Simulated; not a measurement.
# Ge6Ni6Tm2, BLYP: a self-consistent calculation at fixed positions

Program: an electronic-structure code (development build), plane waves with its own PAW datasets. The cell is a known structure type with other elements put in, at an estimated volume. It was generated, and needn't be a real material.

## Input

Lengths are in Å, energies in eV and positions fractional. Keys for the starting density, mixing and convergence are left out.

```yaml
crystal:
  lattice:
    - [0.0, 3.959008, 0.0]
    - [3.959008, 0.0, 0.0]
    - [1.979504, 1.979504, -12.238075]
  atoms:
    - { symbol: Ge, position: [0.0, 0.0, 0.0] }
    - { symbol: Ni, position: [0.5553, 0.0553, 0.8894] }
    - { symbol: Ni, position: [0.0553, 0.5553, 0.8894] }
    - { symbol: Ni, position: [0.4447, 0.9447, 0.1106] }
    - { symbol: Ni, position: [0.9447, 0.4447, 0.1106] }
    - { symbol: Ge, position: [0.75, 0.25, 0.5] }
    - { symbol: Ge, position: [0.25, 0.75, 0.5] }
    - { symbol: Ge, position: [0.1063, 0.1063, 0.7874] }
    - { symbol: Ge, position: [0.8937, 0.8937, 0.2126] }
    - { symbol: Ni, position: [0.1999, 0.1999, 0.6002] }
    - { symbol: Ni, position: [0.8001, 0.8001, 0.3998] }
    - { symbol: Tm, position: [0.3465, 0.3465, 0.307] }
    - { symbol: Tm, position: [0.6535, 0.6535, 0.693] }
    - { symbol: Ge, position: [0.5, 0.5, 0.0] }
kpoints:
  mp_grid: { grid: [5, 5, 2], shift: [0.5, 0.5, 0.0] }
magnetization:
  spin_polarized: false
scf:
  occupations: { method: gaussian, width: 0.1552 }
  lower_state_search: "off"
hamiltonian:
  pseudopotentials: { kind: paw }
  xc: blyp
basis:
  ecutwfc: 420
```

## Result

- Free energy: -86791.5246 eV per cell, -6199.3946 eV per atom (its zero depends on the PAW datasets)
- Energy extrapolated to zero smearing: -86791.3360 eV per cell
- Valence electrons: 238
- k-points at the start of the run: 18
- Spin: not polarised

Electrons near each atom are the smooth valence density's integral over a sphere (radii in Å: Ge 1.40, Ni 1.38, Tm 1.40). The spheres may overlap, only waves up to 11 Å⁻¹ are summed, and the values aren't ionic charges.

| Atom | Electrons |
|---|---|
| Ge 1 | 13.67 |
| Ni 2 | 18.15 |
| Ni 3 | 18.15 |
| Ni 4 | 18.15 |
| Ni 5 | 18.15 |
| Ge 6 | 13.39 |
| Ge 7 | 13.39 |
| Ge 8 | 13.54 |
| Ge 9 | 13.54 |
| Ni 10 | 18.17 |
| Ni 11 | 18.17 |
| Tm 12 | 21.00 |
| Tm 13 | 21.00 |
| Ge 14 | 13.51 |

Long-wave Fourier components of the smooth valence density, as its integral over the cell times exp(-iG·r), in electrons:

| h k l | d, Å | Re | Im |
|---|---|---|---|
| 0 0 1 | 12.238 | 16.3 | 0.00 |
| 0 0 2 | 6.119 | 19.0 | 0.00 |
| 0 0 3 | 4.079 | -3.03 | 0.00 |
| 0 1 0 | 3.908 | 6.26 | 0.00 |
| 0 1 1 | 3.908 | 6.26 | 0.00 |
| 1 0 0 | 3.908 | 6.26 | 0.00 |
| 1 0 1 | 3.908 | 6.26 | 0.00 |
| 0 1 -1 | 3.562 | 0.66 | 0.00 |
| 1 0 -1 | 3.562 | 0.66 | 0.00 |
| 0 1 2 | 3.562 | 0.66 | 0.00 |
| 1 0 2 | 3.562 | 0.66 | 0.00 |
| 0 1 3 | 3.078 | 4.86 | 0.00 |
| 0 1 -2 | 3.078 | 4.86 | 0.00 |
| 1 0 3 | 3.078 | 4.86 | 0.00 |

This state isn't known to be the ground state.
